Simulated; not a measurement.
# CH4, r2SCAN: a self-consistent calculation at fixed positions

Program: an electronic-structure code (development build), plane waves with its own PAW datasets. The system is an isolated atom, molecule or cluster in a periodic box.

## Input

Lengths are in Å, energies in eV and positions fractional. Keys for the starting density, mixing and convergence are left out.

```yaml
crystal:
  lattice:
    - [10.750312, 0.0, 0.0]
    - [0.0, 10.893083, 0.0]
    - [0.0, 0.0, 10.75713]
  atoms:
    - { symbol: C, position: [0.487465129, 0.508207978, 0.496686588] }
    - { symbol: H, position: [0.574613264, 0.534862999, 0.524311592] }
    - { symbol: H, position: [0.476366501, 0.419811372, 0.46250448] }
    - { symbol: H, position: [0.425386736, 0.524588484, 0.574882872] }
    - { symbol: H, position: [0.447037411, 0.580188628, 0.425117128] }
kpoints:
  mp_grid: { grid: [1, 1, 1], shift: [0.0, 0.0, 0.0] }
magnetization:
  spin_polarized: false
scf:
  occupations: { method: fixed }
  lower_state_search: "off"
hamiltonian:
  pseudopotentials: { kind: paw }
  xc: r2scan
basis:
  ecutwfc: 500
```

## Result

- Free energy: -316.3924 eV per cell, -63.2785 eV per atom (its zero depends on the PAW datasets)
- Valence electrons: 8
- k-points at the start of the run: 1
- Spin: not polarised

Electrons near each atom are the smooth valence density's integral over a sphere (radii in Å: C 1.06, H 0.66). The spheres may overlap, only waves up to 11 Å⁻¹ are summed, and the values aren't ionic charges.

| Atom | Electrons |
|---|---|
| C 1 | 4.65 |
| H 2 | 0.96 |
| H 3 | 0.94 |
| H 4 | 0.88 |
| H 5 | 0.77 |

Long-wave Fourier components of the smooth valence density, as its integral over the cell times exp(-iG·r), in electrons:

| h k l | d, Å | Re | Im |
|---|---|---|---|
| 0 1 0 | 10.893 | -7.44 | 0.55 |
| 0 0 1 | 10.757 | -7.45 | -0.17 |
| 1 0 0 | 10.750 | -7.43 | -0.76 |
| 0 1 1 | 7.654 | 6.97 | -0.39 |
| 0 1 -1 | 7.654 | 6.93 | -0.58 |
| 1 1 0 | 7.652 | 6.99 | 0.20 |
| 1 -1 0 | 7.652 | 6.85 | 1.17 |
| 1 0 1 | 7.604 | 6.90 | 0.84 |
| 1 0 -1 | 7.604 | 6.98 | 0.47 |
| 1 1 1 | 6.235 | -6.51 | -0.33 |
| 1 1 -1 | 6.235 | -6.52 | -0.02 |
| 1 -1 1 | 6.235 | -6.37 | -1.11 |
| 1 -1 -1 | 6.235 | -6.45 | -0.92 |
| 0 2 0 | 5.447 | 6.01 | -0.97 |

This state isn't known to be the ground state.
